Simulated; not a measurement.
# Dy, a composed functional: a self-consistent calculation at fixed positions

Program: an electronic-structure code (development build), plane waves with its own PAW datasets. The cell is a known structure type with other elements put in, at an estimated volume. It was generated, and needn't be a real material.

## Input

Lengths are in Å, energies in eV and positions fractional. Keys for the starting density, mixing and convergence are left out.

```yaml
crystal:
  lattice:
    - [-2.029668, 2.029668, 1.674411]
    - [2.029668, -2.029668, 1.674411]
    - [2.029668, 2.029668, -1.674411]
  atoms:
    - { symbol: Dy, position: [0.0, 0.0, 0.0] }
kpoints:
  mp_grid: { grid: [4, 4, 4], shift: [0, 0, 0] }
magnetization:
  spin_polarized: false
scf:
  occupations: { method: fermi_dirac }
hamiltonian:
  pseudopotentials: { kind: paw }
  xc: { exchange: pbe, correlation: pbe, exx: { coeff: 0.303 } }
basis:
  ecutwfc: 420
```

## Result

The hybrid ran on the mesh above. Its free energy and density were then corrected to a 7×7×6 mesh, by adding the change that a PBE run showed between the two meshes.

- Free energy: -10597.7075 eV per cell, -10597.7075 eV per atom (its zero depends on the PAW datasets)
- Valence electrons: 20
- Spin: not polarised

Electrons near each atom are the smooth valence density's integral over a sphere (radii in Å: Dy 1.40). The spheres may overlap, only waves up to 11 Å⁻¹ are summed, and the values aren't ionic charges.

| Atom | Electrons |
|---|---|
| Dy 1 | 18.08 |

Long-wave Fourier components of the smooth valence density, as its integral over the cell times exp(-iG·r), in electrons:

| h k l | d, Å | Re | Im |
|---|---|---|---|
| 0 0 1 | 2.870 | 12.3 | 0.00 |
| 1 -1 0 | 2.870 | 12.3 | 0.00 |
| 0 1 0 | 2.583 | 11.4 | 0.00 |
| 0 1 -1 | 2.583 | 11.4 | 0.00 |
| 1 0 0 | 2.583 | 11.4 | 0.00 |
| 1 0 -1 | 2.583 | 11.4 | 0.00 |
| 1 -1 1 | 2.030 | 8.94 | 0.00 |
| 1 -1 -1 | 2.030 | 9.03 | 0.00 |
| 1 1 -1 | 1.674 | 6.84 | 0.00 |
| 0 1 1 | 1.596 | 6.31 | 0.00 |
| 0 1 -2 | 1.596 | 6.26 | 0.00 |
| 1 0 1 | 1.596 | 6.26 | 0.00 |
| 1 0 -2 | 1.596 | 6.31 | 0.00 |
| 1 -2 0 | 1.596 | 6.31 | 0.00 |

A later search on this cell and these settings reached a lower state, so the state above isn't the ground state.
